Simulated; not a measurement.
# Sn2Li2Mg2Pd2, r2SCAN: a self-consistent calculation at fixed positions

Program: an electronic-structure code (development build), plane waves with its own PAW datasets. The cell is strained, with displaced atoms. It was generated, and needn't be a real material.

## Input

Lengths are in Å, energies in eV and positions fractional. Keys for the starting density, mixing and convergence are left out.

```yaml
crystal:
  lattice:
    - [-3.226265, -0.031159, 3.206236]
    - [3.20161, 0.022379, 3.181582]
    - [0.053538, 6.577525, -0.008779]
  atoms:
    - { symbol: Sn, position: [0.97861, 0.009769, 0.039361] }
    - { symbol: Sn, position: [0.506351, 0.46637, 0.460659] }
    - { symbol: Li, position: [0.999922, 0.504413, 0.752685] }
    - { symbol: Li, position: [0.482086, 0.984079, 0.230903] }
    - { symbol: Mg, position: [0.976341, 0.959748, 0.553968] }
    - { symbol: Mg, position: [0.510491, 0.589601, 0.99538] }
    - { symbol: Pd, position: [0.022591, 0.441311, 0.240446] }
    - { symbol: Pd, position: [0.51225, 0.9282, 0.739374] }
kpoints:
  mp_grid: { grid: [4, 4, 3], shift: [0.5, 0.5, 0.0] }
magnetization:
  spin_polarized: false
scf:
  occupations: { method: gaussian, width: 0.0571 }
  lower_state_search: "off"
hamiltonian:
  pseudopotentials: { kind: paw }
  xc: r2scan
basis:
  ecutwfc: 500
```

## Result

- Free energy: -30314.5591 eV per cell, -3789.3199 eV per atom (its zero depends on the PAW datasets)
- Energy extrapolated to zero smearing: -30314.5581 eV per cell
- Valence electrons: 90
- k-points at the start of the run: 24
- Spin: not polarised

Electrons near each atom are the smooth valence density's integral over a sphere (radii in Å: Sn 1.40, Li 1.40, Mg 1.40, Pd 1.40). The spheres may overlap, only waves up to 11 Å⁻¹ are summed, and the values aren't ionic charges.

| Atom | Electrons |
|---|---|
| Sn 1 | 12.49 |
| Sn 2 | 12.35 |
| Li 3 | 2.80 |
| Li 4 | 3.02 |
| Mg 5 | 9.05 |
| Mg 6 | 9.25 |
| Pd 7 | 17.56 |
| Pd 8 | 17.47 |

Long-wave Fourier components of the smooth valence density, as the integral over the cell of the density times exp(-iG·r), in electrons:

| h k l | d, Å | Re | Im |
|---|---|---|---|
| 0 0 1 | 6.577 | 0.77 | -2.69 |
| 1 0 0 | 4.548 | -0.29 | 2.44 |
| 0 1 0 | 4.513 | 0.78 | 5.05 |
| 1 0 -1 | 3.765 | 8.44 | 20.5 |
| 0 1 1 | 3.738 | -8.60 | 26.0 |
| 1 0 1 | 3.717 | 1.92 | -20.2 |
| 0 1 -1 | 3.705 | 15.5 | -19.7 |
| 0 0 2 | 3.288 | -0.10 | -7.81 |
| 1 -1 0 | 3.213 | 5.31 | 14.5 |
| 1 1 0 | 3.194 | 2.45 | -6.99 |
| 1 -1 -1 | 2.906 | -0.39 | 8.58 |
| 1 1 -1 | 2.876 | -1.40 | -6.28 |
| 1 1 1 | 2.870 | 0.29 | -8.39 |
| 1 -1 1 | 2.869 | -0.64 | 6.18 |

This state isn't known to be the ground state.
